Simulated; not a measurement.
# Ba2Au4S4, HSE06: a self-consistent calculation at fixed positions

Program: an electronic-structure code (development build), plane waves with its own PAW datasets. The cell is strained, with displaced atoms. It was generated, and needn't be a real material.

## Input

Lengths are in Å, energies in eV and positions fractional. Keys for the starting density, mixing and convergence are left out.

```yaml
crystal:
  lattice:
    - [0.050696, 6.561316, -0.039031]
    - [6.49061, 0.050696, -0.01695]
    - [3.287614, 3.345061, -6.610131]
  atoms:
    - { symbol: Ba, position: [0.398922, 0.627367, 0.738697] }
    - { symbol: Ba, position: [0.619306, 0.363204, 0.252446] }
    - { symbol: Au, position: [0.989046, 0.499215, 0.50609] }
    - { symbol: Au, position: [0.509024, 0.992498, 0.998115] }
    - { symbol: Au, position: [0.99602, 0.014387, 0.479332] }
    - { symbol: Au, position: [0.990887, 0.002281, 0.010022] }
    - { symbol: S, position: [0.130623, 0.388158, 0.213544] }
    - { symbol: S, position: [0.394848, 0.137298, 0.73878] }
    - { symbol: S, position: [0.849445, 0.613978, 0.776947] }
    - { symbol: S, position: [0.635837, 0.863139, 0.256317] }
kpoints:
  mp_grid: { grid: [2, 2, 2], shift: [0, 0, 0] }
magnetization:
  spin_polarized: false
scf:
  occupations: { method: fermi_dirac, width: 0.0795 }
hamiltonian:
  pseudopotentials: { kind: paw }
  xc: hse06
basis:
  ecutwfc: 420
```

## Result

The hybrid ran on the mesh above. Its free energy and density were then corrected to a 3×3×3 mesh, by adding the change that a PBE run showed between the two meshes.

- Free energy: -68137.6378 eV per cell, -6813.7638 eV per atom (its zero depends on the PAW datasets)
- Valence electrons: 120
- k-points at the start of the run: 8
- Spin: not polarised

Electrons near each atom are the smooth valence density's integral over a sphere (radii in Å: Ba 1.40, Au 1.40, S 1.32). The spheres may overlap, only waves up to 11 Å⁻¹ are summed, and the values aren't ionic charges.

| Atom | Electrons |
|---|---|
| Ba 1 | 7.32 |
| Ba 2 | 7.31 |
| Au 3 | 17.75 |
| Au 4 | 17.85 |
| Au 5 | 17.80 |
| Au 6 | 17.92 |
| S 7 | 5.36 |
| S 8 | 5.40 |
| S 9 | 5.33 |
| S 10 | 5.55 |

Long-wave Fourier components of the smooth valence density, as its integral over the cell times exp(-iG·r), in electrons:

| h k l | d, Å | Re | Im |
|---|---|---|---|
| 0 0 1 | 6.582 | 0.96 | -2.37 |
| 1 0 1 | 5.899 | -22.6 | -3.89 |
| 1 0 0 | 5.844 | 21.3 | 5.16 |
| 0 1 1 | 5.833 | 22.4 | -2.17 |
| 0 1 0 | 5.809 | 22.4 | -1.28 |
| 1 1 1 | 4.650 | 0.50 | -0.77 |
| 1 -1 0 | 4.579 | 1.14 | 3.37 |
| 1 1 2 | 3.819 | 4.28 | 1.46 |
| 1 1 0 | 3.776 | -4.68 | -1.18 |
| 1 -1 1 | 3.767 | 5.03 | -0.89 |
| 1 -1 -1 | 3.750 | -4.71 | 4.47 |
| 1 0 2 | 3.667 | 31.5 | 2.20 |
| 0 1 2 | 3.643 | 31.4 | 2.90 |
| 1 0 -1 | 3.627 | -30.7 | 3.70 |

This state isn't known to be the ground state.
